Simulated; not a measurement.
# Ge6Ag4Li6, PBE: a self-consistent calculation at fixed positions

Program: an electronic-structure code (development build), plane waves with its own PAW datasets. The cell is a known structure type with other elements put in, at an estimated volume. It was generated, and needn't be a real material.

## Input

Lengths are in Å, energies in eV and positions fractional. Keys for the starting density, mixing and convergence are left out.

```yaml
crystal:
  lattice:
    - [6.106415, 0.0, 0.0]
    - [0.0, 6.106415, 0.0]
    - [0.0, 0.0, 6.216341]
  atoms:
    - { symbol: Ge, position: [0.25, 0.25, 0.25] }
    - { symbol: Ge, position: [0.25, 0.25, 0.75] }
    - { symbol: Ge, position: [0.75, 0.75, 0.75] }
    - { symbol: Ge, position: [0.75, 0.75, 0.25] }
    - { symbol: Ag, position: [0.0, 0.0, 0.0] }
    - { symbol: Ag, position: [0.5, 0.0, 0.5] }
    - { symbol: Ag, position: [0.5, 0.5, 0.0] }
    - { symbol: Ag, position: [0.0, 0.5, 0.5] }
    - { symbol: Li, position: [0.0, 0.0, 0.5] }
    - { symbol: Li, position: [0.5, 0.0, 0.0] }
    - { symbol: Li, position: [0.5, 0.5, 0.5] }
    - { symbol: Li, position: [0.0, 0.5, 0.0] }
    - { symbol: Ge, position: [0.25, 0.75, 0.25] }
    - { symbol: Ge, position: [0.75, 0.25, 0.75] }
    - { symbol: Li, position: [0.75, 0.25, 0.25] }
    - { symbol: Li, position: [0.25, 0.75, 0.75] }
kpoints:
  mp_grid: { grid: [3, 3, 3], shift: [0.0, 0.0, 0.5] }
magnetization:
  spin_polarized: false
scf:
  occupations: { method: fermi_dirac, width: 0.062 }
  lower_state_search: "off"
hamiltonian:
  pseudopotentials: { kind: paw }
  xc: pbe
basis:
  ecutwfc: 420
```

## Result

- Free energy: -57362.1693 eV per cell, -3585.1356 eV per atom (its zero depends on the PAW datasets)
- Energy extrapolated to zero smearing: -57362.1485 eV per cell
- Valence electrons: 178
- k-points at the start of the run: 6
- Spin: not polarised

Electrons near each atom are the smooth valence density's integral over a sphere (radii in Å: Ge 1.40, Ag 1.40, Li 1.40). The spheres may overlap, only waves up to 11 Å⁻¹ are summed, and the values aren't ionic charges.

| Atom | Electrons |
|---|---|
| Ge 1 | 13.00 |
| Ge 2 | 13.00 |
| Ge 3 | 13.00 |
| Ge 4 | 13.00 |
| Ag 5 | 18.32 |
| Ag 6 | 18.32 |
| Ag 7 | 18.32 |
| Ag 8 | 18.32 |
| Li 9 | 3.00 |
| Li 10 | 3.00 |
| Li 11 | 3.00 |
| Li 12 | 3.00 |
| Ge 13 | 12.98 |
| Ge 14 | 12.98 |
| Li 15 | 2.85 |
| Li 16 | 2.85 |

Long-wave Fourier components of the smooth valence density, as its integral over the cell times exp(-iG·r), in electrons:

| h k l | d, Å | Re | Im |
|---|---|---|---|
| 0 1 1 | 4.356 | 18.4 | 0.00 |
| 0 1 -1 | 4.356 | -18.4 | 0.00 |
| 1 0 1 | 4.356 | -18.4 | 0.00 |
| 1 0 -1 | 4.356 | 18.4 | 0.00 |
| 1 1 0 | 4.318 | -18.5 | 0.00 |
| 1 -1 0 | 4.318 | 18.5 | 0.00 |
| 1 1 1 | 3.546 | 48.0 | 0.00 |
| 1 1 -1 | 3.546 | 48.0 | 0.00 |
| 1 -1 1 | 3.546 | 48.0 | 0.00 |
| 1 -1 -1 | 3.546 | 48.0 | 0.00 |
| 0 0 2 | 3.108 | -3.67 | 0.00 |
| 0 2 0 | 3.053 | -3.80 | 0.00 |
| 2 0 0 | 3.053 | -3.80 | 0.00 |
| 1 1 2 | 2.523 | 14.0 | 0.00 |

This state isn't known to be the ground state.
